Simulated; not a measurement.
# P2Ag2K4, a composed functional: a self-consistent calculation at fixed positions

Program: an electronic-structure code (development build), plane waves with its own PAW datasets. The cell is disordered. It was generated, and needn't be a real material.

## Input

Lengths are in Å, energies in eV and positions fractional. Keys for the starting density, mixing and convergence are left out.

```yaml
crystal:
  lattice:
    - [6.312795, -0.743995, 0.049045]
    - [0.768833, 5.905364, -0.143833]
    - [-0.429485, -0.376524, 6.232378]
  atoms:
    - { symbol: P, position: [0.054517, 0.427971, 0.968126] }
    - { symbol: P, position: [0.425145, 0.368157, 0.389249] }
    - { symbol: Ag, position: [0.999019, 0.999255, 0.981114] }
    - { symbol: Ag, position: [0.828856, 0.638088, 0.689942] }
    - { symbol: K, position: [0.582216, 0.220021, 0.832689] }
    - { symbol: K, position: [0.689751, 0.692251, 0.202738] }
    - { symbol: K, position: [0.046558, 0.120863, 0.479165] }
    - { symbol: K, position: [0.327806, 0.708193, 0.73625] }
kpoints:
  mp_grid: { grid: [3, 3, 3], shift: [0.5, 0.0, 0.5] }
magnetization:
  spin_polarized: false
scf:
  occupations: { method: fermi_dirac }
  lower_state_search: "off"
hamiltonian:
  pseudopotentials: { kind: paw }
  xc: { exchange: { slater: 0.12, rpw86: 0.88 }, correlation: lyp }
basis:
  ecutwfc: 420
```

## Result

- Free energy: -22925.8817 eV per cell, -2865.7352 eV per atom (its zero depends on the PAW datasets)
- Energy extrapolated to zero smearing: -22925.8189 eV per cell
- Valence electrons: 84
- k-points at the start of the run: 14
- Spin: not polarised

Electrons near each atom are the smooth valence density's integral over a sphere (radii in Å: P 1.39, Ag 1.40, K 1.40). The spheres may overlap, only waves up to 11 Å⁻¹ are summed, and the values aren't ionic charges.

| Atom | Electrons |
|---|---|
| P 1 | 4.25 |
| P 2 | 4.18 |
| Ag 3 | 18.04 |
| Ag 4 | 18.05 |
| K 5 | 7.89 |
| K 6 | 7.91 |
| K 7 | 7.88 |
| K 8 | 7.94 |

Long-wave Fourier components of the smooth valence density, as the integral over the cell of the density times exp(-iG·r), in electrons:

| h k l | d, Å | Re | Im |
|---|---|---|---|
| 1 0 0 | 6.347 | 19.8 | 13.9 |
| 0 0 1 | 6.223 | 9.29 | 21.9 |
| 0 1 0 | 5.931 | 1.73 | 9.89 |
| 1 0 -1 | 4.565 | 13.7 | -3.88 |
| 0 1 -1 | 4.506 | 21.3 | 4.42 |
| 1 1 0 | 4.349 | 4.89 | -5.47 |
| 1 0 1 | 4.331 | 3.61 | 5.64 |
| 1 -1 0 | 4.319 | 25.2 | -10.7 |
| 0 1 1 | 4.109 | 5.59 | -6.83 |
| 1 1 -1 | 3.752 | 16.4 | 7.10 |
| 1 -1 1 | 3.601 | 15.1 | -6.83 |
| 1 -1 -1 | 3.497 | -7.72 | 10.7 |
| 1 1 1 | 3.403 | 8.85 | 4.51 |
| 2 0 0 | 3.174 | 8.90 | 4.88 |

This state isn't known to be the ground state.
